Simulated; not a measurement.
# CoTi, PBE: a self-consistent calculation at fixed positions

Program: an electronic-structure code (development build), plane waves with its own PAW datasets. The cell is a known structure type with other elements put in, then strained and with its atoms displaced. It was generated, and needn't be a real material.

## Input

Lengths are in Å, energies in eV and positions fractional. Keys for the starting density, mixing and convergence are left out.

```yaml
crystal:
  lattice:
    - [2.945604, 0.058435, 0.009589]
    - [0.058435, 2.997505, -0.020741]
    - [0.009589, -0.020741, 2.797148]
  atoms:
    - { symbol: Co, position: [0.068188, 0.100848, 0.015317] }
    - { symbol: Ti, position: [0.497415, 0.501824, 0.52332] }
kpoints:
  mp_grid: { grid: [6, 6, 6], shift: [0.5, 0.0, 0.0] }
magnetization:
  spin_polarized: false
scf:
  occupations: { method: fermi_dirac }
  lower_state_search: "off"
hamiltonian:
  pseudopotentials: { kind: paw }
  xc: pbe
basis:
  ecutwfc: 420
```

## Result

- Free energy: -7626.1766 eV per cell, -3813.0883 eV per atom (its zero depends on the PAW datasets)
- Energy extrapolated to zero smearing: -7626.1347 eV per cell
- Valence electrons: 29
- k-points at the start of the run: 108
- Spin: not polarised

Electrons near each atom are the smooth valence density's integral over a sphere (radii in Å: Co 1.39, Ti 1.40). The spheres may overlap, only waves up to 11 Å⁻¹ are summed, and the values aren't ionic charges.

| Atom | Electrons |
|---|---|
| Co 1 | 17.21 |
| Ti 2 | 11.45 |

Long-wave Fourier components of the smooth valence density, as its integral over the cell times exp(-iG·r), in electrons:

| h k l | d, Å | Re | Im |
|---|---|---|---|
| 0 1 0 | 2.995 | 2.84 | -7.45 |
| 1 0 0 | 2.944 | 4.18 | -5.36 |
| 0 0 1 | 2.797 | 5.30 | -0.16 |
| 1 1 0 | 2.142 | 10.1 | -8.79 |
| 1 -1 0 | 2.059 | 14.6 | 2.13 |
| 0 1 -1 | 2.059 | 13.3 | -4.35 |
| 1 0 1 | 2.035 | 13.2 | -5.49 |
| 0 1 1 | 2.030 | 12.0 | -7.22 |
| 1 0 -1 | 2.021 | 13.9 | -2.36 |
| 1 1 -1 | 1.705 | 0.84 | -7.26 |
| 1 1 1 | 1.696 | -0.51 | -6.86 |
| 1 -1 1 | 1.670 | 4.24 | 1.30 |
| 1 -1 -1 | 1.647 | 3.93 | 1.70 |
| 0 2 0 | 1.498 | 5.06 | -6.78 |

This state isn't known to be the ground state.
